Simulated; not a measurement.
# CuCl3Rb, PBE: a self-consistent calculation at fixed positions

Program: an electronic-structure code (development build), plane waves with its own PAW datasets. The cell is a known structure type with other elements put in, at an estimated volume. It was generated, and needn't be a real material.

## Input

Lengths are in Å, energies in eV and positions fractional. Keys for the starting density, mixing and convergence are left out.

```yaml
crystal:
  lattice:
    - [5.392878, 0.0, 0.0]
    - [0.0, 5.392878, 0.0]
    - [0.0, 0.0, 5.392878]
  atoms:
    - { symbol: Cu, position: [0.5, 0.5, 0.5] }
    - { symbol: Cl, position: [0.0, 0.5, 0.5] }
    - { symbol: Cl, position: [0.5, 0.0, 0.5] }
    - { symbol: Cl, position: [0.5, 0.5, 0.0] }
    - { symbol: Rb, position: [0.0, 0.0, 0.0] }
kpoints:
  mp_grid: { grid: [4, 4, 4], shift: [0.0, 0.0, 0.0] }
magnetization:
  spin_polarized: false
scf:
  occupations: { method: methfessel_paxton, width: 0.0579 }
  lower_state_search: "off"
hamiltonian:
  pseudopotentials: { kind: paw }
  xc: pbe
basis:
  ecutwfc: 420
```

## Result

- Free energy: -13135.6352 eV per cell, -2627.1270 eV per atom (its zero depends on the PAW datasets)
- Energy extrapolated to zero smearing: -13135.6349 eV per cell
- Valence electrons: 49
- k-points at the start of the run: 10
- Spin: not polarised

Electrons near each atom are the smooth valence density's integral over a sphere (radii in Å: Cu 1.40, Cl 1.28, Rb 1.40). The spheres may overlap, only waves up to 11 Å⁻¹ are summed, and the values aren't ionic charges.

| Atom | Electrons |
|---|---|
| Cu 1 | 17.83 |
| Cl 2 | 6.10 |
| Cl 3 | 6.10 |
| Cl 4 | 6.10 |
| Rb 5 | 7.37 |

Long-wave Fourier components of the smooth valence density, as the integral over the cell of the density times exp(-iG·r), in electrons:

| h k l | d, Å | Re | Im |
|---|---|---|---|
| 0 0 1 | 5.393 | -16.1 | 0.00 |
| 0 1 0 | 5.393 | -16.1 | 0.00 |
| 1 0 0 | 5.393 | -16.1 | 0.00 |
| 0 1 1 | 3.813 | 16.4 | 0.00 |
| 0 1 -1 | 3.813 | 16.4 | 0.00 |
| 1 0 1 | 3.813 | 16.4 | 0.00 |
| 1 0 -1 | 3.813 | 16.4 | 0.00 |
| 1 1 0 | 3.813 | 16.4 | 0.00 |
| 1 -1 0 | 3.813 | 16.4 | 0.00 |
| 1 1 1 | 3.114 | 0.75 | 0.00 |
| 1 1 -1 | 3.114 | 0.75 | 0.00 |
| 1 -1 1 | 3.114 | 0.75 | 0.00 |
| 1 -1 -1 | 3.114 | 0.75 | 0.00 |
| 0 0 2 | 2.696 | 26.1 | 0.00 |

This state isn't known to be the ground state.
